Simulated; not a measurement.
# Tl2YIO4, PBE: a self-consistent calculation at fixed positions

Program: an electronic-structure code (development build), plane waves with its own PAW datasets. The cell is a known structure type with other elements put in, at an estimated volume. It was generated, and needn't be a real material.

## Input

Lengths are in Å, energies in eV and positions fractional. Keys for the starting density, mixing and convergence are left out.

```yaml
crystal:
  lattice:
    - [3.874027, 0.0, 0.0]
    - [0.0, 3.874027, 0.0]
    - [0.0, 0.0, 9.493986]
  atoms:
    - { symbol: Tl, position: [0.5, 0.5, 0.7414] }
    - { symbol: Tl, position: [0.5, 0.5, 0.2586] }
    - { symbol: "Y", position: [0.0, 0.0, 0.0] }
    - { symbol: I, position: [0.0, 0.0, 0.5] }
    - { symbol: O, position: [0.5, 0.0, 0.858] }
    - { symbol: O, position: [0.0, 0.5, 0.858] }
    - { symbol: O, position: [0.5, 0.0, 0.142] }
    - { symbol: O, position: [0.0, 0.5, 0.142] }
kpoints:
  mp_grid: { grid: [5, 5, 2], shift: [0.5, 0.5, 0.5] }
magnetization:
  spin_polarized: false
scf:
  occupations: { method: fermi_dirac }
  lower_state_search: "off"
hamiltonian:
  pseudopotentials: { kind: paw }
  xc: pbe
basis:
  ecutwfc: 420
```

## Result

- Free energy: -36519.7637 eV per cell, -4564.9705 eV per atom (its zero depends on the PAW datasets)
- Energy extrapolated to zero smearing: -36519.7296 eV per cell
- Valence electrons: 78
- k-points at the start of the run: 6
- Spin: not polarised

Electrons near each atom are the smooth valence density's integral over a sphere (radii in Å: Tl 1.40, Y 1.40, I 1.40, O 0.95). The spheres may overlap, only waves up to 11 Å⁻¹ are summed, and the values aren't ionic charges.

| Atom | Electrons |
|---|---|
| Tl 1 | 11.24 |
| Tl 2 | 11.24 |
| Y 3 | 8.95 |
| I 4 | 15.04 |
| O 5 | 5.63 |
| O 6 | 5.63 |
| O 7 | 5.63 |
| O 8 | 5.63 |

Long-wave Fourier components of the smooth valence density, as its integral over the cell times exp(-iG·r), in electrons:

| h k l | d, Å | Re | Im |
|---|---|---|---|
| 0 0 1 | 9.494 | 7.46 | 0.00 |
| 0 0 2 | 4.747 | -2.73 | 0.00 |
| 0 1 0 | 3.874 | 1.89 | 0.00 |
| 1 0 0 | 3.874 | 1.89 | 0.00 |
| 0 1 1 | 3.587 | -4.32 | 0.00 |
| 0 1 -1 | 3.587 | -4.32 | 0.00 |
| 1 0 1 | 3.587 | -4.32 | 0.00 |
| 1 0 -1 | 3.587 | -4.32 | 0.00 |
| 0 0 3 | 3.165 | -19.4 | 0.00 |
| 0 1 2 | 3.001 | 29.1 | 0.00 |
| 0 1 -2 | 3.001 | 29.1 | 0.00 |
| 1 0 2 | 3.001 | 29.1 | 0.00 |
| 1 0 -2 | 3.001 | 29.1 | 0.00 |
| 1 1 0 | 2.739 | 9.48 | 0.00 |

This state isn't known to be the ground state.
